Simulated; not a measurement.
# Sc4Au4, a composed functional: a self-consistent calculation at fixed positions

Program: an electronic-structure code (development build), plane waves with its own PAW datasets. The cell is strained, with displaced atoms. It was generated, and needn't be a real material.

## Input

Lengths are in Å, energies in eV and positions fractional. Keys for the starting density, mixing and convergence are left out.

```yaml
crystal:
  lattice:
    - [3.372691, -0.008742, -3.33374]
    - [0.153943, 7.194766, 0.171428]
    - [3.395659, 0.162685, 3.356707]
  atoms:
    - { symbol: Sc, position: [0.022341, 0.242034, 0.507244] }
    - { symbol: Sc, position: [0.996022, 0.757129, 0.468822] }
    - { symbol: Sc, position: [0.460471, 0.271285, 0.988077] }
    - { symbol: Sc, position: [0.496149, 0.759177, 0.002102] }
    - { symbol: Au, position: [0.0107, 0.010536, 0.007024] }
    - { symbol: Au, position: [0.999607, 0.511264, 0.009218] }
    - { symbol: Au, position: [0.503849, 0.99551, 0.509795] }
    - { symbol: Au, position: [0.504377, 0.48764, 0.486152] }
kpoints:
  mp_grid: { grid: [4, 3, 4], shift: [0.5, 0.5, 0.0] }
magnetization:
  spin_polarized: false
scf:
  occupations: { method: gaussian, width: 0.0294 }
  lower_state_search: "off"
hamiltonian:
  pseudopotentials: { kind: paw }
  xc: { exchange: r2scan, correlation: pbe }
basis:
  ecutwfc: 500
```

## Result

- Free energy: -61214.2381 eV per cell, -7651.7798 eV per atom (its zero depends on the PAW datasets)
- Energy extrapolated to zero smearing: -61214.2366 eV per cell
- Valence electrons: 120
- k-points at the start of the run: 24
- Spin: not polarised

Electrons near each atom are the smooth valence density's integral over a sphere (radii in Å: Sc 1.40, Au 1.40). The spheres may overlap, only waves up to 11 Å⁻¹ are summed, and the values aren't ionic charges.

| Atom | Electrons |
|---|---|
| Sc 1 | 9.41 |
| Sc 2 | 9.40 |
| Sc 3 | 9.43 |
| Sc 4 | 9.39 |
| Au 5 | 17.95 |
| Au 6 | 17.93 |
| Au 7 | 17.93 |
| Au 8 | 17.93 |

Long-wave Fourier components of the smooth valence density, as its integral over the cell times exp(-iG·r), in electrons:

| h k l | d, Å | Re | Im |
|---|---|---|---|
| 0 1 0 | 7.183 | 0.23 | -0.71 |
| 0 0 1 | 4.767 | 0.19 | -2.73 |
| 1 0 0 | 4.742 | 0.15 | -3.48 |
| 0 1 1 | 4.098 | 1.09 | 3.22 |
| 1 -1 0 | 3.965 | 4.25 | -1.40 |
| 1 1 0 | 3.950 | -1.82 | -0.27 |
| 0 1 -1 | 3.856 | -3.72 | -1.18 |
| 0 2 0 | 3.591 | 25.2 | 1.86 |
| 1 0 1 | 3.382 | 24.9 | -5.06 |
| 1 0 -1 | 3.342 | 24.3 | -0.13 |
| 1 1 1 | 3.113 | 0.49 | -3.05 |
| 1 -1 -1 | 3.089 | 1.52 | 1.64 |
| 1 -1 1 | 3.009 | -0.86 | -1.28 |
| 1 1 -1 | 2.975 | -1.48 | 0.43 |

This state isn't known to be the ground state.
